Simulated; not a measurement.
# NH3, a composed functional: a self-consistent calculation at fixed positions

Program: an electronic-structure code (development build), plane waves with its own PAW datasets. The system is an isolated atom, molecule or cluster in a periodic box.

## Input

Lengths are in Å, energies in eV and positions fractional. Keys for the starting density, mixing and convergence are left out.

```yaml
crystal:
  lattice:
    - [13.228605, 0.0, 0.0]
    - [0.0, 12.881177, 0.0]
    - [0.0, 0.0, 13.180738]
  atoms:
    - { symbol: "N", position: [0.522717541, 0.531079777, 0.518871919] }
    - { symbol: H, position: [0.55446394, 0.457552936, 0.523814064] }
    - { symbol: H, position: [0.513401708, 0.542447064, 0.447154065] }
    - { symbol: H, position: [0.44553606, 0.521557626, 0.552845935] }
kpoints:
  mp_grid: { grid: [1, 1, 1], shift: [0.0, 0.0, 0.0] }
magnetization:
  spin_polarized: false
scf:
  occupations: { method: fixed }
  lower_state_search: "off"
hamiltonian:
  pseudopotentials: { kind: paw }
  xc:
    exchange: { pbe: { weight: 1.0, kappa: 1.229, mu: 0.1111 } }
    correlation: pbesol
basis:
  ecutwfc: 420
```

## Result

- Free energy: -425.7181 eV per cell, -106.4295 eV per atom (its zero depends on the PAW datasets)
- Valence electrons: 8
- k-points at the start of the run: 1
- Spin: not polarised

Electrons near each atom are the smooth valence density's integral over a sphere (radii in Å: N 1.02, H 0.66). The spheres may overlap, only waves up to 11 Å⁻¹ are summed, and the values aren't ionic charges.

| Atom | Electrons |
|---|---|
| N 1 | 5.36 |
| H 2 | 0.92 |
| H 3 | 1.07 |
| H 4 | 0.79 |

Long-wave Fourier components of the smooth valence density, as its integral over the cell times exp(-iG·r), in electrons:

| h k l | d, Å | Re | Im |
|---|---|---|---|
| 1 0 0 | 13.229 | -7.65 | 0.85 |
| 0 0 1 | 13.181 | -7.68 | 0.78 |
| 0 1 0 | 12.881 | -7.62 | 1.18 |
| 1 0 1 | 9.337 | 7.30 | -1.57 |
| 1 0 -1 | 9.337 | 7.40 | -0.10 |
| 1 1 0 | 9.229 | 7.20 | -1.95 |
| 1 -1 0 | 9.229 | 7.39 | 0.34 |
| 0 1 1 | 9.213 | 7.22 | -1.88 |
| 0 1 -1 | 9.213 | 7.40 | -0.38 |
| 1 1 1 | 7.560 | -6.78 | 2.58 |
| 1 1 -1 | 7.560 | -7.04 | 1.17 |
| 1 -1 1 | 7.560 | -7.14 | 0.40 |
| 1 -1 -1 | 7.560 | -7.06 | -1.01 |
| 2 0 0 | 6.614 | 6.72 | -1.57 |

This state isn't known to be the ground state.
